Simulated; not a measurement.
# La2Hg2As2, PBE: a self-consistent calculation at fixed positions

Program: an electronic-structure code (development build), plane waves with its own PAW datasets. The cell is a known structure type with other elements put in, at an estimated volume. It was generated, and needn't be a real material.

## Input

Lengths are in Å, energies in eV and positions fractional. Keys for the starting density, mixing and convergence are left out.

```yaml
crystal:
  lattice:
    - [4.305688, 0.0, 0.0]
    - [0.0, 4.305688, 0.0]
    - [0.0, 0.0, 8.776261]
  atoms:
    - { symbol: La, position: [0.0, 0.5, 0.295] }
    - { symbol: La, position: [0.5, 0.0, 0.705] }
    - { symbol: Hg, position: [0.0, 0.0, 0.0] }
    - { symbol: Hg, position: [0.5, 0.5, 0.0] }
    - { symbol: As, position: [0.0, 0.5, 0.641] }
    - { symbol: As, position: [0.5, 0.0, 0.359] }
kpoints:
  mp_grid: { grid: [4, 4, 2], shift: [0.0, 0.0, 0.5] }
magnetization:
  spin_polarized: false
scf:
  occupations: { method: methfessel_paxton, width: 0.0146 }
  lower_state_search: "off"
hamiltonian:
  pseudopotentials: { kind: paw }
  xc: pbe
basis:
  ecutwfc: 420
```

## Result

- Free energy: -49844.3565 eV per cell, -8307.3927 eV per atom (its zero depends on the PAW datasets)
- Energy extrapolated to zero smearing: -49844.3565 eV per cell
- Valence electrons: 92
- k-points at the start of the run: 6
- Spin: not polarised

Electrons near each atom are the smooth valence density's integral over a sphere (radii in Å: La 1.40, Hg 1.40, As 1.40). The spheres may overlap, only waves up to 11 Å⁻¹ are summed, and the values aren't ionic charges.

| Atom | Electrons |
|---|---|
| La 1 | 8.20 |
| La 2 | 8.20 |
| Hg 3 | 18.59 |
| Hg 4 | 18.59 |
| As 5 | 14.05 |
| As 6 | 14.05 |

Long-wave Fourier components of the smooth valence density, as its integral over the cell times exp(-iG·r), in electrons:

| h k l | d, Å | Re | Im |
|---|---|---|---|
| 0 0 1 | 8.776 | 14.1 | 0.00 |
| 0 0 2 | 4.388 | 15.7 | 0.00 |
| 0 1 1 | 3.865 | 0.00 | -7.23 |
| 0 1 -1 | 3.865 | 0.00 | 7.23 |
| 1 0 1 | 3.865 | 0.00 | 7.23 |
| 1 0 -1 | 3.865 | 0.00 | -7.23 |
| 0 1 2 | 3.073 | 0.00 | 15.6 |
| 0 1 -2 | 3.073 | 0.00 | -15.6 |
| 1 0 2 | 3.073 | 0.00 | -15.6 |
| 1 0 -2 | 3.073 | 0.00 | 15.6 |
| 1 1 0 | 3.045 | -3.22 | 0.00 |
| 1 -1 0 | 3.045 | -3.22 | 0.00 |
| 0 0 3 | 2.925 | 47.8 | 0.00 |
| 1 1 1 | 2.876 | 38.5 | 0.00 |

This state isn't known to be the ground state.
